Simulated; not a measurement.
# S4Ba6Au2, r2SCAN: a self-consistent calculation at fixed positions

Program: an electronic-structure code (development build), plane waves with its own PAW datasets. The cell is a known structure type with other elements put in, then strained and with its atoms displaced. It was generated, and needn't be a real material.

## Input

Lengths are in Å, energies in eV and positions fractional. Keys for the starting density, mixing and convergence are left out.

```yaml
crystal:
  lattice:
    - [4.258719, 2.285164, 6.230202]
    - [-4.244486, 2.455251, 6.15309]
    - [0.154416, -4.862642, 6.240045]
  atoms:
    - { symbol: S, position: [0.092868, 0.125942, 0.141634] }
    - { symbol: S, position: [0.429815, 0.333653, 0.355222] }
    - { symbol: S, position: [0.893936, 0.819299, 0.87878] }
    - { symbol: S, position: [0.683819, 0.646027, 0.606132] }
    - { symbol: Ba, position: [0.006182, 0.492125, 0.267961] }
    - { symbol: Ba, position: [0.259328, 0.983855, 0.528524] }
    - { symbol: Ba, position: [0.550968, 0.239208, 0.941486] }
    - { symbol: Ba, position: [0.046009, 0.459109, 0.743936] }
    - { symbol: Ba, position: [0.724448, 0.043669, 0.514619] }
    - { symbol: Ba, position: [0.495261, 0.780779, 0.97566] }
    - { symbol: Au, position: [0.946397, 0.976391, 0.056743] }
    - { symbol: Au, position: [0.484412, 0.497709, 0.526701] }
kpoints:
  mp_grid: { grid: [3, 3, 3], shift: [0.5, 0.5, 0.5] }
magnetization:
  spin_polarized: false
scf:
  occupations: { method: fermi_dirac }
  lower_state_search: "off"
hamiltonian:
  pseudopotentials: { kind: paw }
  xc: r2scan
basis:
  ecutwfc: 500
```

## Result

- Free energy: -65750.7186 eV per cell, -5479.2266 eV per atom (its zero depends on the PAW datasets)
- Energy extrapolated to zero smearing: -65750.5448 eV per cell
- Valence electrons: 122
- k-points at the start of the run: 14
- Spin: not polarised

Electrons near each atom are the smooth valence density's integral over a sphere (radii in Å: S 1.32, Ba 1.40, Au 1.40). The spheres may overlap, only waves up to 11 Å⁻¹ are summed, and the values aren't ionic charges.

| Atom | Electrons |
|---|---|
| S 1 | 5.38 |
| S 2 | 5.40 |
| S 3 | 5.40 |
| S 4 | 5.37 |
| Ba 5 | 7.40 |
| Ba 6 | 7.38 |
| Ba 7 | 7.41 |
| Ba 8 | 7.41 |
| Ba 9 | 7.47 |
| Ba 10 | 7.41 |
| Au 11 | 17.93 |
| Au 12 | 17.92 |

Long-wave Fourier components of the smooth valence density, as its integral over the cell times exp(-iG·r), in electrons:

| h k l | d, Å | Re | Im |
|---|---|---|---|
| 0 1 0 | 6.870 | 1.84 | -0.92 |
| 0 0 1 | 6.767 | -2.91 | 1.76 |
| 1 0 0 | 6.735 | -0.93 | 6.63 |
| 1 1 1 | 6.207 | 0.17 | 0.53 |
| 1 0 1 | 5.884 | 23.1 | -3.50 |
| 1 1 0 | 5.675 | 16.5 | 10.3 |
| 0 1 1 | 5.672 | 20.6 | -2.66 |
| 0 1 -1 | 4.266 | 32.9 | 10.8 |
| 1 -1 0 | 4.248 | 27.8 | 3.01 |
| 1 0 -1 | 4.121 | 29.4 | 14.7 |
| 1 1 2 | 3.936 | 21.0 | -8.21 |
| 2 1 1 | 3.925 | 21.1 | 8.59 |
| 1 2 1 | 3.910 | 20.1 | 1.91 |
| 1 -1 1 | 3.672 | 0.32 | -0.52 |

This state isn't known to be the ground state.
